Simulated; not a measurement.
# As2Zn2Na4, a composed functional: a self-consistent calculation at fixed positions

Program: an electronic-structure code (development build), plane waves with its own PAW datasets. The cell is a known structure type with other elements put in, at an estimated volume. It was generated, and needn't be a real material.

## Input

Lengths are in Å, energies in eV and positions fractional. Keys for the starting density, mixing and convergence are left out.

```yaml
crystal:
  lattice:
    - [4.613787, 3.724176, 0.0]
    - [4.613787, -3.724176, 0.0]
    - [0.0, 0.0, -5.521366]
  atoms:
    - { symbol: As, position: [0.76858, 0.23142, 0.75] }
    - { symbol: As, position: [0.23142, 0.76858, 0.25] }
    - { symbol: Zn, position: [0.5, 0.5, 0.0] }
    - { symbol: Zn, position: [0.5, 0.5, 0.5] }
    - { symbol: Na, position: [0.31534, 0.03424, 0.75] }
    - { symbol: Na, position: [0.68466, 0.96576, 0.25] }
    - { symbol: Na, position: [0.03424, 0.31534, 0.25] }
    - { symbol: Na, position: [0.96576, 0.68466, 0.75] }
kpoints:
  mp_grid: { grid: [3, 3, 3], shift: [0.0, 0.0, 0.0] }
magnetization:
  spin_polarized: false
scf:
  occupations: { method: fermi_dirac }
  lower_state_search: "off"
hamiltonian:
  pseudopotentials: { kind: paw }
  xc: { exchange: r2scan, correlation: pbe }
basis:
  ecutwfc: 500
```

## Result

- Free energy: -22335.3996 eV per cell, -2791.9249 eV per atom (its zero depends on the PAW datasets)
- Energy extrapolated to zero smearing: -22335.3572 eV per cell
- Valence electrons: 90
- k-points at the start of the run: 8
- Spin: not polarised

Electrons near each atom are the smooth valence density's integral over a sphere (radii in Å: As 1.40, Zn 1.40, Na 1.40). The spheres may overlap, only waves up to 11 Å⁻¹ are summed, and the values aren't ionic charges.

| Atom | Electrons |
|---|---|
| As 1 | 14.07 |
| As 2 | 14.07 |
| Zn 3 | 11.25 |
| Zn 4 | 11.25 |
| Na 5 | 8.19 |
| Na 6 | 8.19 |
| Na 7 | 8.19 |
| Na 8 | 8.19 |

Long-wave Fourier components of the smooth valence density, as its integral over the cell times exp(-iG·r), in electrons:

| h k l | d, Å | Re | Im |
|---|---|---|---|
| 0 1 0 | 5.796 | -9.05 | 0.00 |
| 1 0 0 | 5.796 | -9.05 | 0.00 |
| 1 1 0 | 4.614 | 27.5 | 0.00 |
| 0 1 1 | 3.998 | 13.2 | 0.00 |
| 0 1 -1 | 3.998 | -13.2 | 0.00 |
| 1 0 1 | 3.998 | -13.2 | 0.00 |
| 1 0 -1 | 3.998 | 13.2 | 0.00 |
| 1 -1 0 | 3.724 | -9.30 | 0.00 |
| 1 -1 1 | 3.087 | 21.5 | 0.00 |
| 1 -1 -1 | 3.087 | -21.5 | 0.00 |
| 0 2 0 | 2.898 | 0.39 | 0.00 |
| 2 0 0 | 2.898 | 0.39 | 0.00 |
| 1 2 0 | 2.843 | -30.4 | 0.00 |
| 2 1 0 | 2.843 | -30.4 | 0.00 |

This state isn't known to be the ground state.
